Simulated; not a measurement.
# Ru2O6Pb2, PBE +U: a self-consistent calculation at fixed positions

Program: an electronic-structure code (development build), plane waves with its own PAW datasets. The cell is a known structure type with other elements put in, at an estimated volume. It was generated, and needn't be a real material.

## Input

Lengths are in Å, energies in eV and positions fractional. Keys for the starting density, mixing and convergence are left out.

```yaml
crystal:
  lattice:
    - [0.0, 4.04906957, 4.04906957]
    - [4.04906957, 0.0, 4.04906957]
    - [4.04906957, 4.04906957, 0.0]
  atoms:
    - { symbol: Ru, position: [0.0, 0.0, 0.0], spin: 4.0 }
    - { symbol: Ru, position: [0.5, 0.5, 0.5], spin: 4.0 }
    - { symbol: O, position: [0.75, 0.25, 0.25] }
    - { symbol: O, position: [0.25, 0.75, 0.75] }
    - { symbol: O, position: [0.25, 0.75, 0.25] }
    - { symbol: O, position: [0.75, 0.25, 0.75] }
    - { symbol: O, position: [0.25, 0.25, 0.75] }
    - { symbol: O, position: [0.75, 0.75, 0.25] }
    - { symbol: Pb, position: [0.25, 0.25, 0.25] }
    - { symbol: Pb, position: [0.75, 0.75, 0.75] }
kpoints:
  mp_grid: { grid: [4, 4, 4], shift: [0.0, 0.0, 0.0] }
magnetization:
  spin_polarized: true
scf:
  occupations: { method: fermi_dirac }
hamiltonian:
  pseudopotentials: { kind: paw }
  xc: pbe
  hubbard:
    projectors: all-electron-ortho-atomic
    sites: [{ species: Ru, l: d, u_eff: 1.04 }]
basis:
  ecutwfc: 420
```

## Result

- Free energy: -38967.1072 eV per cell, -3896.7107 eV per atom (its zero depends on the PAW datasets)
- Energy extrapolated to zero smearing: -38967.0569 eV per cell
- Valence electrons: 96
- k-points at the start of the run: 8
- Spin: collinear
- Total spin moment of the cell: about 4.2 μB

Electrons near each atom are the smooth valence density's integral over a sphere (radii in Å: Ru 1.40, O 0.95, Pb 1.40). The spheres may overlap, only waves up to 11 Å⁻¹ are summed, and the values aren't ionic charges. The spin moments are the program's own, from other spheres that don't overlap.

| Atom | Electrons | Spin moment, μB |
|---|---|---|
| Ru 1 | 15.42 | 1.14 |
| Ru 2 | 15.42 | 1.14 |
| O 3 | 5.63 | 0.17 |
| O 4 | 5.63 | 0.17 |
| O 5 | 5.63 | 0.17 |
| O 6 | 5.63 | 0.17 |
| O 7 | 5.63 | 0.17 |
| O 8 | 5.63 | 0.17 |
| Pb 9 | 11.72 | 0.02 |
| Pb 10 | 11.72 | 0.02 |

Long-wave Fourier components of the smooth valence density, as the integral over the cell of the density times exp(-iG·r), in electrons:

| h k l | d, Å | Re | Im |
|---|---|---|---|
| 0 1 1 | 4.049 | 14.7 | 0.00 |
| 1 0 1 | 4.049 | 14.7 | 0.00 |
| 1 1 0 | 4.049 | 14.7 | 0.00 |
| 0 1 -1 | 2.863 | 23.6 | 0.00 |
| 1 0 -1 | 2.863 | 23.6 | 0.00 |
| 1 1 2 | 2.863 | 23.6 | 0.00 |
| 1 2 1 | 2.863 | 23.6 | 0.00 |
| 1 -1 0 | 2.863 | 23.6 | 0.00 |
| 2 1 1 | 2.863 | 23.6 | 0.00 |
| 0 0 2 | 2.338 | -18.2 | 0.00 |
| 0 2 0 | 2.338 | -18.2 | 0.00 |
| 2 0 0 | 2.338 | -18.2 | 0.00 |
| 2 2 2 | 2.338 | -18.2 | 0.00 |
| 0 2 2 | 2.025 | 38.7 | 0.00 |

This state isn't known to be the ground state.
